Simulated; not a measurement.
# Cu4Bi4S8, PBE +U: a self-consistent calculation at fixed positions

Program: an electronic-structure code (development build), plane waves with its own PAW datasets. The cell is a slab in vacuum. It was generated, and needn't be a real material.

## Input

Lengths are in Å, energies in eV and positions fractional. Keys for the starting density, mixing and convergence are left out.

```yaml
crystal:
  lattice:
    - [5.964408, 0.0, 0.0]
    - [-0.012558, -14.230265, 0.0]
    - [0.0, 0.0, 16.149302]
  atoms:
    - { symbol: Cu, position: [0.767058, 0.169771, 0.177534], spin: 1.0 }
    - { symbol: Cu, position: [0.748472, 0.673672, 0.06055], spin: 1.0 }
    - { symbol: Cu, position: [0.242281, 0.323899, 0.17472], spin: 1.0 }
    - { symbol: Cu, position: [0.248546, 0.82991, 0.056913], spin: 1.0 }
    - { symbol: Bi, position: [0.233451, 0.065482, 0.063104] }
    - { symbol: Bi, position: [0.273255, 0.565365, 0.176921] }
    - { symbol: Bi, position: [0.726873, 0.430733, 0.05798] }
    - { symbol: Bi, position: [0.768228, 0.935458, 0.181403] }
    - { symbol: S, position: [0.639044, 0.097026, 0.061321] }
    - { symbol: S, position: [0.862795, 0.59597, 0.179624] }
    - { symbol: S, position: [0.145141, 0.405868, 0.060676] }
    - { symbol: S, position: [0.366565, 0.905118, 0.178708] }
    - { symbol: S, position: [0.123499, 0.178786, 0.170594] }
    - { symbol: S, position: [0.377562, 0.675128, 0.059345] }
    - { symbol: S, position: [0.632976, 0.32543, 0.177675] }
    - { symbol: S, position: [0.882005, 0.821069, 0.063267] }
kpoints:
  mp_grid: { grid: [3, 2, 1], shift: [0.0, 0.0, 0.0] }
magnetization:
  spin_polarized: true
scf:
  occupations: { method: gaussian, width: 0.0146 }
hamiltonian:
  pseudopotentials: { kind: paw }
  xc: pbe
  hubbard: { sites: [{ species: Cu, l: d, u_eff: 4.08 }], projectors: atomic }
basis:
  ecutwfc: 420
```

## Result

- Free energy: -83301.0220 eV per cell, -5206.3139 eV per atom (its zero depends on the PAW datasets)
- Energy extrapolated to zero smearing: -83301.0220 eV per cell
- Valence electrons: 184
- k-points at the start of the run: 4
- Spin: collinear, with every site's spin moment under 0.01 μB

Electrons near each atom are the smooth valence density's integral over a sphere (radii in Å: Cu 1.40, Bi 1.40, S 1.32). The spheres may overlap, only waves up to 11 Å⁻¹ are summed, and the values aren't ionic charges.

| Atom | Electrons |
|---|---|
| Cu 1 | 18.70 |
| Cu 2 | 18.66 |
| Cu 3 | 18.66 |
| Cu 4 | 18.59 |
| Bi 5 | 12.76 |
| Bi 6 | 12.71 |
| Bi 7 | 12.70 |
| Bi 8 | 12.72 |
| S 9 | 5.31 |
| S 10 | 5.27 |
| S 11 | 5.29 |
| S 12 | 5.30 |
| S 13 | 5.51 |
| S 14 | 5.34 |
| S 15 | 5.30 |
| S 16 | 5.36 |

Long-wave Fourier components of the smooth valence density, as its integral over the cell times exp(-iG·r), in electrons:

| h k l | d, Å | Re | Im |
|---|---|---|---|
| 0 0 1 | 16.149 | 124 | -114 |
| 0 1 0 | 14.230 | 0.90 | -0.48 |
| 0 1 1 | 10.677 | -13.5 | 10.5 |
| 0 1 -1 | 10.677 | 13.7 | 12.6 |
| 0 0 2 | 8.075 | 10.2 | -125 |
| 0 2 0 | 7.115 | -10.5 | -0.14 |
| 0 1 2 | 7.023 | -5.08 | 31.9 |
| 0 1 -2 | 7.023 | 3.09 | 33.0 |
| 0 2 1 | 6.511 | -8.91 | 6.66 |
| 0 2 -1 | 6.511 | -7.12 | -6.07 |
| 1 0 0 | 5.964 | 1.93 | -0.02 |
| 1 0 1 | 5.595 | 1.22 | -2.98 |
| 1 0 -1 | 5.595 | 0.03 | 1.16 |
| 1 -1 0 | 5.503 | 2.26 | 2.21 |

This state isn't known to be the ground state.
